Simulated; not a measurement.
# Bi4Ba4S16B4, a composed functional: a self-consistent calculation at fixed positions

Program: an electronic-structure code (development build), plane waves with its own PAW datasets. The cell is disordered. It was generated, and needn't be a real material.

## Input

Lengths are in Å, energies in eV and positions fractional. Keys for the starting density, mixing and convergence are left out.

```yaml
crystal:
  lattice:
    - [9.692931, 1.071489, -0.050489]
    - [0.104912, 7.713189, 0.330859]
    - [0.472992, 0.207533, 9.953398]
  atoms:
    - { symbol: Bi, position: [0.457389, 0.520251, 0.439029] }
    - { symbol: Bi, position: [0.336333, 0.727853, 0.172731] }
    - { symbol: Bi, position: [0.256634, 0.944693, 0.438627] }
    - { symbol: Bi, position: [0.616158, 0.473112, 0.716314] }
    - { symbol: Ba, position: [0.99821, 0.42199, 0.76238] }
    - { symbol: Ba, position: [0.905395, 0.730935, 0.086058] }
    - { symbol: Ba, position: [0.915109, 0.319192, 0.376011] }
    - { symbol: Ba, position: [0.587241, 0.067271, 0.548878] }
    - { symbol: S, position: [0.416575, 0.35924, 0.12269] }
    - { symbol: S, position: [0.239214, 0.998251, 0.856907] }
    - { symbol: S, position: [0.494709, 0.020697, 0.117044] }
    - { symbol: S, position: [0.245642, 0.677797, 0.658188] }
    - { symbol: S, position: [0.894334, 0.211279, 0.05323] }
    - { symbol: S, position: [0.719326, 0.072316, 0.227728] }
    - { symbol: S, position: [0.510213, 0.925422, 0.868814] }
    - { symbol: S, position: [0.002285, 0.992558, 0.614102] }
    - { symbol: S, position: [0.628555, 0.771886, 0.306391] }
    - { symbol: S, position: [0.845925, 0.055968, 0.835658] }
    - { symbol: S, position: [0.750122, 0.768878, 0.784695] }
    - { symbol: S, position: [0.260774, 0.307755, 0.339351] }
    - { symbol: S, position: [0.216616, 0.660942, 0.921211] }
    - { symbol: S, position: [0.11409, 0.651126, 0.368289] }
    - { symbol: S, position: [0.12376, 0.029827, 0.141698] }
    - { symbol: S, position: [0.794973, 0.683956, 0.533388] }
    - { symbol: B, position: [0.263091, 0.290574, 0.943714] }
    - { symbol: B, position: [0.504301, 0.243804, 0.903986] }
    - { symbol: B, position: [0.33883, 0.363216, 0.715195] }
    - { symbol: B, position: [0.640134, 0.489584, 0.161706] }
kpoints:
  mp_grid: { grid: [2, 3, 2], shift: [0.5, 0.5, 0.5] }
magnetization:
  spin_polarized: false
scf:
  occupations: { method: fermi_dirac }
  lower_state_search: "off"
hamiltonian:
  pseudopotentials: { kind: paw }
  xc:
    exchange: { pbe: { weight: 1.0, kappa: 0.577, mu: 0.1181 } }
    correlation: pbesol
basis:
  ecutwfc: 420
```

## Result

- Free energy: -87056.6882 eV per cell, -3109.1674 eV per atom (its zero depends on the PAW datasets)
- Energy extrapolated to zero smearing: -87056.3492 eV per cell
- Valence electrons: 208
- k-points at the start of the run: 6
- Spin: not polarised

Electrons near each atom are the smooth valence density's integral over a sphere (radii in Å: Bi 1.40, Ba 1.40, S 1.32, B 1.15). The spheres may overlap, only waves up to 11 Å⁻¹ are summed, and the values aren't ionic charges.

| Atom | Electrons |
|---|---|
| Bi 1 | 12.69 |
| Bi 2 | 12.67 |
| Bi 3 | 12.65 |
| Bi 4 | 12.73 |
| Ba 5 | 7.31 |
| Ba 6 | 7.29 |
| Ba 7 | 7.31 |
| Ba 8 | 7.30 |
| S 9 | 5.01 |
| S 10 | 4.90 |
| S 11 | 4.99 |
| S 12 | 5.01 |
| S 13 | 4.99 |
| S 14 | 5.04 |
| S 15 | 4.96 |
| S 16 | 4.98 |
| S 17 | 5.05 |
| S 18 | 4.98 |
| S 19 | 5.07 |
| S 20 | 5.05 |
| S 21 | 5.02 |
| S 22 | 5.04 |
| S 23 | 4.98 |
| S 24 | 5.04 |
| B 25 | 2.04 |
| B 26 | 2.07 |
| B 27 | 2.04 |
| B 28 | 1.97 |

Long-wave Fourier components of the smooth valence density, as the integral over the cell of the density times exp(-iG·r), in electrons:

| h k l | d, Å | Re | Im |
|---|---|---|---|
| 0 0 1 | 9.940 | -10.5 | -8.01 |
| 1 0 0 | 9.671 | -18.2 | -13.1 |
| 0 1 0 | 7.649 | -2.11 | 15.1 |
| 1 0 1 | 7.062 | -9.92 | 6.54 |
| 1 0 -1 | 6.808 | 24.6 | -3.42 |
| 1 1 0 | 6.386 | 21.4 | -8.22 |
| 0 1 1 | 6.243 | 16.9 | -8.96 |
| 0 1 -1 | 5.895 | 3.22 | 5.15 |
| 1 -1 0 | 5.676 | -1.26 | 0.07 |
| 1 1 1 | 5.562 | -9.62 | 2.83 |
| 1 1 -1 | 5.201 | -5.74 | 13.4 |
| 1 -1 -1 | 4.977 | -16.8 | -2.15 |
| 0 0 2 | 4.970 | -8.04 | 2.57 |
| 1 -1 1 | 4.882 | 2.47 | 12.3 |

This state isn't known to be the ground state.
